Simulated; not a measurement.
# Zr2Mo4, r2SCAN: a self-consistent calculation at fixed positions

Program: an electronic-structure code (development build), plane waves with its own PAW datasets. The cell is strained, with displaced atoms. It was generated, and needn't be a real material.

## Input

Lengths are in Å, energies in eV and positions fractional. Keys for the starting density, mixing and convergence are left out.

```yaml
crystal:
  lattice:
    - [0.043294, 3.800281, 3.815917]
    - [4.016994, -0.026614, 3.885825]
    - [3.993868, 3.847064, -0.003489]
  atoms:
    - { symbol: Zr, position: [0.993773, 0.009793, 0.005193] }
    - { symbol: Zr, position: [0.265923, 0.222115, 0.253497] }
    - { symbol: Mo, position: [0.637625, 0.62728, 0.609936] }
    - { symbol: Mo, position: [0.137664, 0.597021, 0.624978] }
    - { symbol: Mo, position: [0.625857, 0.630415, 0.116088] }
    - { symbol: Mo, position: [0.622598, 0.125659, 0.635697] }
kpoints:
  mp_grid: { grid: [4, 4, 4], shift: [0.0, 0.5, 0.5] }
magnetization:
  spin_polarized: false
scf:
  occupations: { method: fermi_dirac }
  lower_state_search: "off"
hamiltonian:
  pseudopotentials: { kind: paw }
  xc: r2scan
basis:
  ecutwfc: 500
```

## Result

- Free energy: -28260.6645 eV per cell, -4710.1107 eV per atom (its zero depends on the PAW datasets)
- Energy extrapolated to zero smearing: -28260.6017 eV per cell
- Valence electrons: 80
- k-points at the start of the run: 32
- Spin: not polarised

Electrons near each atom are the smooth valence density's integral over a sphere (radii in Å: Zr 1.40, Mo 1.40). The spheres may overlap, only waves up to 11 Å⁻¹ are summed, and the values aren't ionic charges.

| Atom | Electrons |
|---|---|
| Zr 1 | 9.85 |
| Zr 2 | 9.85 |
| Mo 3 | 12.67 |
| Mo 4 | 12.71 |
| Mo 5 | 12.67 |
| Mo 6 | 12.68 |

Long-wave Fourier components of the smooth valence density, as the integral over the cell of the density times exp(-iG·r), in electrons:

| h k l | d, Å | Re | Im |
|---|---|---|---|
| 0 1 0 | 4.538 | -5.87 | 4.99 |
| 0 0 1 | 4.503 | -6.40 | 6.37 |
| 1 1 1 | 4.494 | -6.45 | -7.30 |
| 1 0 0 | 4.429 | -7.34 | 6.71 |
| 0 1 1 | 3.983 | 3.08 | -1.76 |
| 1 1 0 | 3.852 | -2.30 | -0.72 |
| 1 0 1 | 3.836 | -0.02 | 0.93 |
| 1 2 1 | 2.793 | 10.2 | 2.90 |
| 1 1 2 | 2.771 | 10.5 | -1.67 |
| 1 -1 0 | 2.756 | 10.5 | 0.47 |
| 1 0 -1 | 2.746 | 10.3 | 0.34 |
| 0 1 -1 | 2.744 | 10.2 | 1.54 |
| 2 1 1 | 2.692 | 10.1 | -0.08 |
| 0 2 1 | 2.398 | 9.36 | 12.7 |

This state isn't known to be the ground state.
